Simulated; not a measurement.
# ZrCoSb2, LDA with spin-orbit coupling: a self-consistent calculation at fixed positions

Program: an electronic-structure code (development build), plane waves with its own PAW datasets. The cell is a known structure type with other elements put in, then strained and with its atoms displaced. It was generated, and needn't be a real material.

## Input

Lengths are in Å, energies in eV and positions fractional. Keys for the starting density, mixing and convergence are left out.

```yaml
crystal:
  lattice:
    - [4.109428, 7.3e-05, 0.001005]
    - [-2.054651, 3.55163, -0.00195]
    - [0.001274, -0.00212, 5.219925]
  atoms:
    - { symbol: Zr, position: [0.995346, 0.004227, 0.998462] }
    - { symbol: Co, position: [0.000339, 0.060646, 0.526979], spin: 3, spin_axis: [0.00024, -0.00041, 1.0] }
    - { symbol: Sb, position: [0.304686, 0.712605, 0.298323] }
    - { symbol: Sb, position: [0.701336, 0.381035, 0.714415] }
kpoints:
  mp_grid: { grid: [5, 5, 4], shift: [0.0, 0.5, 0.5] }
magnetization:
  noncollinear: true
  spin_orbit: true
scf:
  occupations: { method: fermi_dirac }
hamiltonian:
  pseudopotentials: { kind: paw_fr }
  xc: lda
basis:
  ecutwfc: 420
```

## Result

- Free energy: -21818.4480 eV per cell, -5454.6120 eV per atom (its zero depends on the PAW datasets)
- Energy extrapolated to zero smearing: -21818.3992 eV per cell
- Valence electrons: 59
- k-points at the start of the run: 100
- Spin: spinor wavefunctions, with every site's spin moment under 0.01 μB

Electrons near each atom are the smooth valence density's integral over a sphere (radii in Å: Zr 1.40, Co 1.39, Sb 1.40). The spheres may overlap, only waves up to 11 Å⁻¹ are summed, and the values aren't ionic charges.

| Atom | Electrons |
|---|---|
| Zr 1 | 10.37 |
| Co 2 | 17.18 |
| Sb 3 | 13.39 |
| Sb 4 | 13.50 |

Long-wave Fourier components of the smooth valence density, as its integral over the cell times exp(-iG·r), in electrons:

| h k l | d, Å | Re | Im |
|---|---|---|---|
| 0 0 1 | 5.220 | -12.2 | 2.94 |
| 1 0 0 | 3.557 | 14.4 | 0.31 |
| 1 -1 0 | 3.557 | 7.04 | 1.85 |
| 0 1 0 | 3.552 | 10.0 | -2.32 |
| 1 -1 1 | 2.941 | 8.72 | 1.43 |
| 1 0 1 | 2.939 | -21.1 | 3.25 |
| 1 0 -1 | 2.939 | 10.9 | -1.64 |
| 1 -1 -1 | 2.938 | -14.2 | -9.37 |
| 0 1 -1 | 2.938 | -18.4 | 5.53 |
| 0 1 1 | 2.935 | 11.0 | 0.97 |
| 0 0 2 | 2.610 | 2.26 | -2.72 |
| 1 -1 2 | 2.105 | 15.7 | 1.16 |
| 1 0 2 | 2.104 | 22.1 | -4.10 |
| 1 0 -2 | 2.104 | 10.4 | 3.19 |

This state isn't known to be the ground state.
